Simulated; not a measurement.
# F6HRbKCr, PBE: a self-consistent calculation at fixed positions

Program: an electronic-structure code (development build), plane waves with its own PAW datasets. The cell is a crystal's, with a point defect. It was generated, and needn't be a real material.

## Input

Lengths are in Å, energies in eV and positions fractional. Keys for the starting density, mixing and convergence are left out.

```yaml
crystal:
  lattice:
    - [0.0118, 3.984957, 3.964359]
    - [3.972227, -0.025517, 4.001677]
    - [4.031286, 4.081333, -0.084576]
  atoms:
    - { symbol: F, position: [0.771161, 0.261833, 0.200373] }
    - { symbol: F, position: [0.222748, 0.768321, 0.217658] }
    - { symbol: F, position: [0.191301, 0.77418, 0.796915] }
    - { symbol: F, position: [0.771313, 0.269272, 0.746872] }
    - { symbol: F, position: [0.240434, 0.199407, 0.789089] }
    - { symbol: F, position: [0.79279, 0.804912, 0.191589] }
    - { symbol: H, position: [0.259184, 0.192516, 0.310321] }
    - { symbol: Rb, position: [0.770233, 0.749712, 0.71447] }
    - { symbol: K, position: [0.478755, 0.50565, 0.49189] }
    - { symbol: Cr, position: [0.011711, 0.01442, 0.967291] }
kpoints:
  mp_grid: { grid: [4, 4, 4], shift: [0.5, 0.0, 0.0] }
magnetization:
  spin_polarized: false
scf:
  occupations: { method: fermi_dirac }
  lower_state_search: "off"
hamiltonian:
  pseudopotentials: { kind: paw }
  xc: pbe
basis:
  ecutwfc: 420
```

## Result

- Free energy: -13050.0596 eV per cell, -1305.0060 eV per atom (its zero depends on the PAW datasets)
- Energy extrapolated to zero smearing: -13049.8888 eV per cell
- Valence electrons: 75
- k-points at the start of the run: 32
- Spin: not polarised

Electrons near each atom are the smooth valence density's integral over a sphere (radii in Å: F 0.96, H 0.66, Rb 1.40, K 1.40, Cr 1.40). The spheres may overlap, only waves up to 11 Å⁻¹ are summed, and the values aren't ionic charges.

| Atom | Electrons |
|---|---|
| F 1 | 6.73 |
| F 2 | 6.74 |
| F 3 | 6.82 |
| F 4 | 6.73 |
| F 5 | 6.82 |
| F 6 | 6.77 |
| H 7 | 0.46 |
| Rb 8 | 7.52 |
| K 9 | 8.28 |
| Cr 10 | 16.39 |

Long-wave Fourier components of the smooth valence density, as its integral over the cell times exp(-iG·r), in electrons:

| h k l | d, Å | Re | Im |
|---|---|---|---|
| 0 0 1 | 4.736 | 11.4 | 7.55 |
| 0 1 0 | 4.644 | 9.24 | 4.50 |
| 1 1 1 | 4.606 | 11.8 | -5.98 |
| 1 0 0 | 4.588 | 12.3 | 3.83 |
| 1 0 1 | 4.044 | 22.9 | 1.81 |
| 1 1 0 | 4.024 | 23.9 | -0.53 |
| 0 1 1 | 3.995 | 23.5 | 1.75 |
| 0 1 -1 | 2.896 | 9.06 | -1.70 |
| 1 1 2 | 2.867 | 8.39 | 2.69 |
| 1 0 -1 | 2.851 | 9.83 | -3.59 |
| 1 2 1 | 2.819 | 8.57 | 1.25 |
| 1 -1 0 | 2.818 | 7.94 | -4.46 |
| 2 1 1 | 2.811 | 8.60 | 3.52 |
| 1 0 2 | 2.470 | 9.22 | -1.16 |

This state isn't known to be the ground state.
